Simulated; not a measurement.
# Nd2O2Se2, PBE: a self-consistent calculation at fixed positions

Program: an electronic-structure code (development build), plane waves with its own PAW datasets. The cell is a known structure type with other elements put in, then strained and with its atoms displaced. It was generated, and needn't be a real material.

## Input

Lengths are in Å, energies in eV and positions fractional. Keys for the starting density, mixing and convergence are left out.

```yaml
crystal:
  lattice:
    - [4.182343, -0.00266, 0.011042]
    - [-0.00266, 4.197419, -0.010539]
    - [0.019209, -0.018334, 7.263795]
  atoms:
    - { symbol: Nd, position: [0.007441, 0.514703, 0.182992] }
    - { symbol: Nd, position: [0.518968, 0.98294, 0.822769] }
    - { symbol: O, position: [0.99909, 0.984773, 0.005437] }
    - { symbol: O, position: [0.55906, 0.45618, 0.967837] }
    - { symbol: Se, position: [0.964707, 0.454057, 0.625212] }
    - { symbol: Se, position: [0.494554, 0.988887, 0.374773] }
kpoints:
  mp_grid: { grid: [4, 4, 3], shift: [0.5, 0.0, 0.0] }
magnetization:
  spin_polarized: false
scf:
  occupations: { method: fermi_dirac }
  lower_state_search: "off"
hamiltonian:
  pseudopotentials: { kind: paw }
  xc: pbe
basis:
  ecutwfc: 420
```

## Result

- Free energy: -26740.4939 eV per cell, -4456.7490 eV per atom (its zero depends on the PAW datasets)
- Energy extrapolated to zero smearing: -26739.9793 eV per cell
- Valence electrons: 72
- k-points at the start of the run: 24
- Spin: not polarised

Electrons near each atom are the smooth valence density's integral over a sphere (radii in Å: Nd 1.40, O 0.95, Se 1.40). The spheres may overlap, only waves up to 11 Å⁻¹ are summed, and the values aren't ionic charges.

| Atom | Electrons |
|---|---|
| Nd 1 | 11.37 |
| Nd 2 | 11.44 |
| O 3 | 5.57 |
| O 4 | 5.59 |
| Se 5 | 14.85 |
| Se 6 | 14.87 |

Long-wave Fourier components of the smooth valence density, as its integral over the cell times exp(-iG·r), in electrons:

| h k l | d, Å | Re | Im |
|---|---|---|---|
| 0 0 1 | 7.264 | 0.51 | 0.79 |
| 0 1 0 | 4.197 | 0.69 | -1.91 |
| 1 0 0 | 4.182 | 0.11 | 5.01 |
| 0 1 -1 | 3.642 | -3.07 | 5.24 |
| 1 0 1 | 3.633 | -3.36 | 1.98 |
| 0 0 2 | 3.632 | -0.70 | 2.01 |
| 0 1 1 | 3.626 | 3.46 | -1.95 |
| 1 0 -1 | 3.616 | 4.15 | -1.02 |
| 1 -1 0 | 2.965 | -26.1 | -0.86 |
| 1 1 0 | 2.961 | -23.9 | -5.37 |
| 0 1 -2 | 2.753 | 4.01 | -28.3 |
| 1 -1 1 | 2.752 | 16.0 | -2.40 |
| 1 0 2 | 2.749 | 1.54 | -29.7 |
| 1 1 1 | 2.742 | 20.5 | 6.32 |

This state isn't known to be the ground state.
